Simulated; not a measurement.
# As4Ag2Y2, r2SCAN: a self-consistent calculation at fixed positions

Program: an electronic-structure code (development build), plane waves with its own PAW datasets. The cell is a known structure type with other elements put in, then strained and with its atoms displaced. It was generated, and needn't be a real material.

## Input

Lengths are in Å, energies in eV and positions fractional. Keys for the starting density, mixing and convergence are left out.

```yaml
crystal:
  lattice:
    - [2.772208, 2.895535, 0.002661]
    - [2.721403, -2.845273, -0.030053]
    - [0.050194, -0.059307, -10.307137]
  atoms:
    - { symbol: As, position: [0.227902, 0.240225, 0.004938] }
    - { symbol: As, position: [0.760392, 0.690721, 0.002426] }
    - { symbol: Ag, position: [0.25171, 0.243615, 0.508162] }
    - { symbol: Ag, position: [0.740867, 0.769001, 0.499402] }
    - { symbol: "Y", position: [0.27587, 0.729408, 0.750967] }
    - { symbol: "Y", position: [0.738005, 0.221569, 0.24335] }
    - { symbol: As, position: [0.312131, 0.738844, 0.329523] }
    - { symbol: As, position: [0.73662, 0.291657, 0.662913] }
kpoints:
  mp_grid: { grid: [5, 5, 2], shift: [0.0, 0.0, 0.0] }
magnetization:
  spin_polarized: false
scf:
  occupations: { method: fermi_dirac }
  lower_state_search: "off"
hamiltonian:
  pseudopotentials: { kind: paw }
  xc: r2scan
basis:
  ecutwfc: 500
```

## Result

- Free energy: -42391.3040 eV per cell, -5298.9130 eV per atom (its zero depends on the PAW datasets)
- Energy extrapolated to zero smearing: -42391.2870 eV per cell
- Valence electrons: 120
- k-points at the start of the run: 26
- Spin: not polarised

Electrons near each atom are the smooth valence density's integral over a sphere (radii in Å: As 1.40, Ag 1.40, Y 1.40). The spheres may overlap, only waves up to 11 Å⁻¹ are summed, and the values aren't ionic charges.

| Atom | Electrons |
|---|---|
| As 1 | 13.97 |
| As 2 | 13.97 |
| Ag 3 | 18.36 |
| Ag 4 | 18.41 |
| Y 5 | 8.83 |
| Y 6 | 8.87 |
| As 7 | 14.38 |
| As 8 | 14.45 |

Long-wave Fourier components of the smooth valence density, as its integral over the cell times exp(-iG·r), in electrons:

| h k l | d, Å | Re | Im |
|---|---|---|---|
| 0 0 1 | 10.306 | -21.6 | -0.15 |
| 0 0 2 | 5.153 | 29.0 | -3.93 |
| 1 0 0 | 4.005 | -5.80 | 1.00 |
| 0 1 0 | 3.933 | -4.72 | -0.46 |
| 1 0 -1 | 3.734 | 11.6 | -2.92 |
| 1 0 1 | 3.732 | 0.21 | 1.88 |
| 0 1 1 | 3.693 | 3.63 | -4.41 |
| 0 1 -1 | 3.656 | -11.2 | 3.10 |
| 0 0 3 | 3.435 | 15.3 | 2.01 |
| 1 0 -2 | 3.163 | -11.0 | 3.18 |
| 1 0 2 | 3.161 | 21.2 | -2.13 |
| 0 1 2 | 3.150 | -19.6 | 0.03 |
| 0 1 -2 | 3.104 | 20.1 | -3.49 |
| 1 -1 0 | 2.870 | 15.3 | 1.10 |

This state isn't known to be the ground state.
